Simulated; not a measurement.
# Mn2W2O8, PBE +U: a self-consistent calculation at fixed positions

Program: an electronic-structure code (development build), plane waves with its own PAW datasets. The cell is strained, with displaced atoms. It was generated, and needn't be a real material.

## Input

Lengths are in Å, energies in eV and positions fractional. Keys for the starting density, mixing and convergence are left out.

```yaml
crystal:
  lattice:
    - [4.673569, -0.008376, -0.020958]
    - [-0.00999, 5.603066, 0.005181]
    - [-0.117807, 0.004663, 4.90426]
  atoms:
    - { symbol: Mn, position: [0.503038, 0.68278, 0.248437], spin: 4.5 }
    - { symbol: Mn, position: [0.510492, 0.317871, 0.758545], spin: -4.5 }
    - { symbol: W, position: [0.982511, 0.178622, 0.245389], spin: 1.0 }
    - { symbol: W, position: [0.994158, 0.820818, 0.73673], spin: -1.0 }
    - { symbol: O, position: [0.191984, 0.108898, 0.94691] }
    - { symbol: O, position: [0.799933, 0.101644, 0.551567] }
    - { symbol: O, position: [0.781884, 0.884657, 0.06293] }
    - { symbol: O, position: [0.2123, 0.890596, 0.444616] }
    - { symbol: O, position: [0.243588, 0.378723, 0.393945] }
    - { symbol: O, position: [0.738875, 0.374791, 0.103663] }
    - { symbol: O, position: [0.74442, 0.625386, 0.593126] }
    - { symbol: O, position: [0.253905, 0.624199, 0.899089] }
kpoints:
  mp_grid: { grid: [4, 3, 4], shift: [0.0, 0.5, 0.0] }
magnetization:
  spin_polarized: true
scf:
  occupations: { method: fermi_dirac }
hamiltonian:
  pseudopotentials: { kind: paw }
  xc: pbe
  hubbard:
    projectors: all-electron-ortho-atomic
    sites: [{ species: W, l: d, u_eff: 3.3 }]
basis:
  ecutwfc: 420
```

## Result

- Free energy: -33101.5225 eV per cell, -2758.4602 eV per atom (its zero depends on the PAW datasets)
- Energy extrapolated to zero smearing: -33101.5215 eV per cell
- Valence electrons: 106
- k-points at the start of the run: 26
- Spin: collinear
- Total spin moment of the cell: about 0.0 μB

Electrons near each atom are the smooth valence density's integral over a sphere (radii in Å: Mn 1.40, W 1.40, O 0.95). The spheres may overlap, only waves up to 11 Å⁻¹ are summed, and the values aren't ionic charges. The spin moments are the program's own, from other spheres that don't overlap.

| Atom | Electrons | Spin moment, μB |
|---|---|---|
| Mn 1 | 14.55 | 3.76 |
| Mn 2 | 14.30 | -3.88 |
| W 3 | 14.30 | -0.02 |
| W 4 | 14.01 | 0.06 |
| O 5 | 5.88 | -0.02 |
| O 6 | 5.94 | -0.01 |
| O 7 | 5.85 | 0.02 |
| O 8 | 5.88 | 0.01 |
| O 9 | 5.81 | -0.01 |
| O 10 | 5.93 | -0.01 |
| O 11 | 5.90 | 0.00 |
| O 12 | 5.81 | 0.00 |

Long-wave Fourier components of the smooth valence density, as its integral over the cell times exp(-iG·r), in electrons:

| h k l | d, Å | Re | Im |
|---|---|---|---|
| 0 1 0 | 5.603 | 0.18 | 0.52 |
| 0 0 1 | 4.904 | 0.05 | -0.94 |
| 1 0 0 | 4.672 | 0.71 | 2.58 |
| 0 1 1 | 3.693 | 0.60 | -1.60 |
| 0 1 -1 | 3.687 | -2.00 | -1.64 |
| 1 -1 0 | 3.594 | 20.2 | 1.13 |
| 1 1 0 | 3.582 | 21.8 | -0.35 |
| 1 0 -1 | 3.432 | -1.95 | -0.32 |
| 1 0 1 | 3.335 | -1.02 | 0.18 |
| 1 -1 -1 | 2.931 | -29.9 | 0.09 |
| 1 1 -1 | 2.921 | 29.5 | -0.64 |
| 1 -1 1 | 2.868 | 30.0 | 0.42 |
| 1 1 1 | 2.864 | -28.4 | 0.17 |
| 0 2 0 | 2.801 | -17.8 | 0.18 |

This state isn't known to be the ground state.
